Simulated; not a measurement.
# Tm4Pb2Pd4, r2SCAN: a self-consistent calculation at fixed positions

Program: an electronic-structure code (development build), plane waves with its own PAW datasets. The cell is strained, with displaced atoms. It was generated, and needn't be a real material.

## Input

Lengths are in Å, energies in eV and positions fractional. Keys for the starting density, mixing and convergence are left out.

```yaml
crystal:
  lattice:
    - [7.725881, -0.247887, -0.104667]
    - [-0.247887, 7.592076, 0.08715]
    - [-0.048786, 0.040621, 3.794773]
  atoms:
    - { symbol: Tm, position: [0.186602, 0.691197, 0.484658] }
    - { symbol: Tm, position: [0.316475, 0.215883, 0.447329] }
    - { symbol: Tm, position: [0.801077, 0.308961, 0.453913] }
    - { symbol: Tm, position: [0.662088, 0.854825, 0.504105] }
    - { symbol: Pb, position: [0.009543, 0.984261, 0.117052] }
    - { symbol: Pb, position: [0.522311, 0.506883, 0.067267] }
    - { symbol: Pd, position: [0.355964, 0.888602, 0.990666] }
    - { symbol: Pd, position: [0.119586, 0.375433, 0.965414] }
    - { symbol: Pd, position: [0.592479, 0.100154, 0.07409] }
    - { symbol: Pd, position: [0.872151, 0.663366, 0.889548] }
kpoints:
  mp_grid: { grid: [3, 3, 5], shift: [0.0, 0.5, 0.0] }
magnetization:
  spin_polarized: false
scf:
  occupations: { method: fermi_dirac }
  lower_state_search: standard
hamiltonian:
  pseudopotentials: { kind: paw }
  xc: r2scan
basis:
  ecutwfc: 500
```

## Result

- Free energy: -103478.3812 eV per cell, -10347.8381 eV per atom (its zero depends on the PAW datasets)
- Energy extrapolated to zero smearing: -103477.7463 eV per cell
- Valence electrons: 192
- k-points at the start of the run: 23
- Spin: not polarised

Electrons near each atom are the smooth valence density's integral over a sphere (radii in Å: Tm 1.40, Pb 1.40, Pd 1.40). The spheres may overlap, only waves up to 11 Å⁻¹ are summed, and the values aren't ionic charges.

| Atom | Electrons |
|---|---|
| Tm 1 | 20.96 |
| Tm 2 | 20.97 |
| Tm 3 | 20.89 |
| Tm 4 | 21.04 |
| Pb 5 | 12.19 |
| Pb 6 | 12.15 |
| Pd 7 | 17.59 |
| Pd 8 | 17.36 |
| Pd 9 | 17.66 |
| Pd 10 | 17.37 |

Long-wave Fourier components of the smooth valence density, as its integral over the cell times exp(-iG·r), in electrons:

| h k l | d, Å | Re | Im |
|---|---|---|---|
| 1 0 0 | 7.712 | -5.23 | -3.13 |
| 0 1 0 | 7.579 | 7.91 | 1.27 |
| 1 -1 0 | 5.588 | -22.0 | -1.01 |
| 1 1 0 | 5.240 | -23.1 | 7.61 |
| 2 0 0 | 3.856 | -25.9 | -7.77 |
| 0 0 1 | 3.793 | -4.02 | -15.8 |
| 0 2 0 | 3.789 | -28.2 | 12.9 |
| 2 -1 0 | 3.530 | -6.26 | -3.98 |
| 1 -2 0 | 3.491 | -1.49 | 7.28 |
| 1 0 -1 | 3.438 | 3.30 | -14.0 |
| 0 1 1 | 3.421 | -15.3 | -7.41 |
| 1 0 1 | 3.370 | -1.54 | 5.50 |
| 0 1 -1 | 3.364 | 18.6 | 14.7 |
| 2 1 0 | 3.351 | 13.8 | -0.23 |

This state isn't known to be the ground state.
